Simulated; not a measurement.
# C8Ge6Pd2, PBE: a self-consistent calculation at fixed positions

Program: an electronic-structure code (development build), plane waves with its own PAW datasets. The cell is a known structure type with other elements put in, then strained and with its atoms displaced. It was generated, and needn't be a real material.

## Input

Lengths are in Å, energies in eV and positions fractional. Keys for the starting density, mixing and convergence are left out.

```yaml
crystal:
  lattice:
    - [5.442897, 0.02401, -0.109882]
    - [2.695178, -5.928026, -0.032985]
    - [1.613155, 0.025932, -5.362673]
  atoms:
    - { symbol: C, position: [0.271481, 0.261878, 0.909413] }
    - { symbol: C, position: [0.4614, 0.255415, 0.084138] }
    - { symbol: C, position: [0.719076, 0.724523, 0.094522] }
    - { symbol: C, position: [0.53452, 0.754005, 0.912396] }
    - { symbol: Ge, position: [0.309068, 0.414578, 0.484271] }
    - { symbol: Ge, position: [0.65031, 0.619858, 0.487899] }
    - { symbol: Ge, position: [0.805133, 0.992159, 0.724368] }
    - { symbol: Ge, position: [0.2776, 0.962509, 0.233725] }
    - { symbol: C, position: [0.064671, 0.755047, 0.422947] }
    - { symbol: C, position: [0.203868, 0.728806, 0.562003] }
    - { symbol: C, position: [0.964453, 0.259983, 0.565891] }
    - { symbol: C, position: [0.758966, 0.27667, 0.429505] }
    - { symbol: Pd, position: [0.273501, 0.017269, 0.735862] }
    - { symbol: Pd, position: [0.720571, 0.971001, 0.272601] }
    - { symbol: Ge, position: [0.201232, 0.627067, 0.963023] }
    - { symbol: Ge, position: [0.804645, 0.402601, 0.013279] }
kpoints:
  mp_grid: { grid: [4, 3, 4], shift: [0.5, 0.5, 0.5] }
magnetization:
  spin_polarized: false
scf:
  occupations: { method: fermi_dirac }
  lower_state_search: "off"
hamiltonian:
  pseudopotentials: { kind: paw }
  xc: pbe
basis:
  ecutwfc: 420
```

## Result

- Free energy: -41697.6844 eV per cell, -2606.1053 eV per atom (its zero depends on the PAW datasets)
- Energy extrapolated to zero smearing: -41697.6040 eV per cell
- Valence electrons: 152
- k-points at the start of the run: 24
- Spin: not polarised

Electrons near each atom are the smooth valence density's integral over a sphere (radii in Å: C 1.06, Ge 1.40, Pd 1.40). The spheres may overlap, only waves up to 11 Å⁻¹ are summed, and the values aren't ionic charges.

| Atom | Electrons |
|---|---|
| C 1 | 3.91 |
| C 2 | 3.73 |
| C 3 | 4.10 |
| C 4 | 3.96 |
| Ge 5 | 13.34 |
| Ge 6 | 13.27 |
| Ge 7 | 13.18 |
| Ge 8 | 13.33 |
| C 9 | 4.68 |
| C 10 | 4.81 |
| C 11 | 3.94 |
| C 12 | 4.01 |
| Pd 13 | 17.88 |
| Pd 14 | 17.82 |
| Ge 15 | 13.06 |
| Ge 16 | 13.13 |

Long-wave Fourier components of the smooth valence density, as its integral over the cell times exp(-iG·r), in electrons:

| h k l | d, Å | Re | Im |
|---|---|---|---|
| 0 1 0 | 5.940 | 15.4 | 8.50 |
| 0 0 1 | 5.329 | -5.34 | -0.70 |
| 1 0 0 | 4.760 | -6.73 | -2.70 |
| 1 1 0 | 4.738 | 0.58 | -2.11 |
| 1 0 1 | 4.193 | 19.1 | 5.91 |
| 1 1 1 | 4.162 | 5.27 | -0.52 |
| 0 1 -1 | 3.981 | -6.60 | -1.82 |
| 0 1 1 | 3.953 | 1.48 | 0.44 |
| 1 -1 0 | 3.156 | -0.51 | 2.37 |
| 1 2 0 | 3.136 | -8.63 | 2.17 |
| 1 1 -1 | 3.134 | -3.82 | -8.52 |
| 1 0 -1 | 3.134 | -4.92 | -8.24 |
| 1 -1 1 | 2.979 | -23.3 | -3.52 |
| 0 2 0 | 2.970 | 30.2 | 5.72 |

This state isn't known to be the ground state.
